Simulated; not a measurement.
# Sr2Ni2O3, PBE +U: a self-consistent calculation at fixed positions

Program: an electronic-structure code (development build), plane waves with its own PAW datasets. The cell is a crystal's, with a point defect. It was generated, and needn't be a real material.

## Input

Lengths are in Å, energies in eV and positions fractional. Keys for the starting density, mixing and convergence are left out.

```yaml
crystal:
  lattice:
    - [3.566831, 0.008296, 0.007723]
    - [1.764462, -8.187924, -0.018267]
    - [-0.008443, -0.010589, -3.92877]
  atoms:
    - { symbol: Sr, position: [0.317674, 0.344168, 0.749637] }
    - { symbol: Sr, position: [0.644698, 0.65788, 0.26418] }
    - { symbol: Ni, position: [0.091441, 0.877817, 0.732944] }
    - { symbol: Ni, position: [0.899098, 0.097434, 0.203257] }
    - { symbol: O, position: [0.963855, 0.10212, 0.752044] }
    - { symbol: O, position: [0.091748, 0.894599, 0.212702] }
    - { symbol: O, position: [0.797831, 0.343533, 0.276617] }
kpoints:
  mp_grid: { grid: [5, 3, 5], shift: [0.0, 0.0, 0.0] }
magnetization:
  spin_polarized: true
scf:
  occupations: { method: fermi_dirac }
hamiltonian:
  pseudopotentials: { kind: paw }
  xc: pbe
  hubbard:
    projectors: all-electron-ortho-atomic
    sites: [{ species: Ni, l: d, u: 5.07, j: 0.74 }]
basis:
  ecutwfc: 420
```

## Result

- Free energy: -20467.9442 eV per cell, -2923.9920 eV per atom (its zero depends on the PAW datasets)
- Energy extrapolated to zero smearing: -20467.9187 eV per cell
- Valence electrons: 74
- k-points at the start of the run: 38
- Spin: collinear
- Total spin moment of the cell: about 0.4 μB

Electrons near each atom are the smooth valence density's integral over a sphere (radii in Å: Sr 1.40, Ni 1.38, O 0.95). The spheres may overlap, only waves up to 11 Å⁻¹ are summed, and the values aren't ionic charges. The spin moments are the program's own, from other spheres that don't overlap.

| Atom | Electrons | Spin moment, μB |
|---|---|---|
| Sr 1 | 8.08 | -0.01 |
| Sr 2 | 8.11 | -0.03 |
| Ni 3 | 18.06 | 0.72 |
| Ni 4 | 18.57 | -0.04 |
| O 5 | 5.74 | 0.03 |
| O 6 | 5.78 | -0.03 |
| O 7 | 5.61 | -0.01 |

Long-wave Fourier components of the smooth valence density, as its integral over the cell times exp(-iG·r), in electrons:

| h k l | d, Å | Re | Im |
|---|---|---|---|
| 0 1 0 | 8.192 | 22.9 | -2.62 |
| 0 2 0 | 4.096 | 1.35 | 6.02 |
| 0 0 1 | 3.929 | 2.56 | -4.11 |
| 0 1 1 | 3.550 | -3.08 | -0.60 |
| 0 1 -1 | 3.535 | 11.1 | -4.48 |
| 1 0 0 | 3.489 | 28.3 | 3.14 |
| 1 1 0 | 3.482 | 36.3 | -2.84 |
| 1 -1 0 | 2.993 | 16.4 | -1.39 |
| 1 2 0 | 2.980 | 28.8 | 3.29 |
| 0 2 1 | 2.843 | -18.7 | -6.42 |
| 0 2 -1 | 2.828 | 22.6 | -2.44 |
| 0 3 0 | 2.731 | -2.95 | -4.06 |
| 1 0 -1 | 2.615 | -18.8 | 0.35 |
| 1 1 -1 | 2.610 | 13.3 | 3.94 |

This state isn't known to be the ground state.
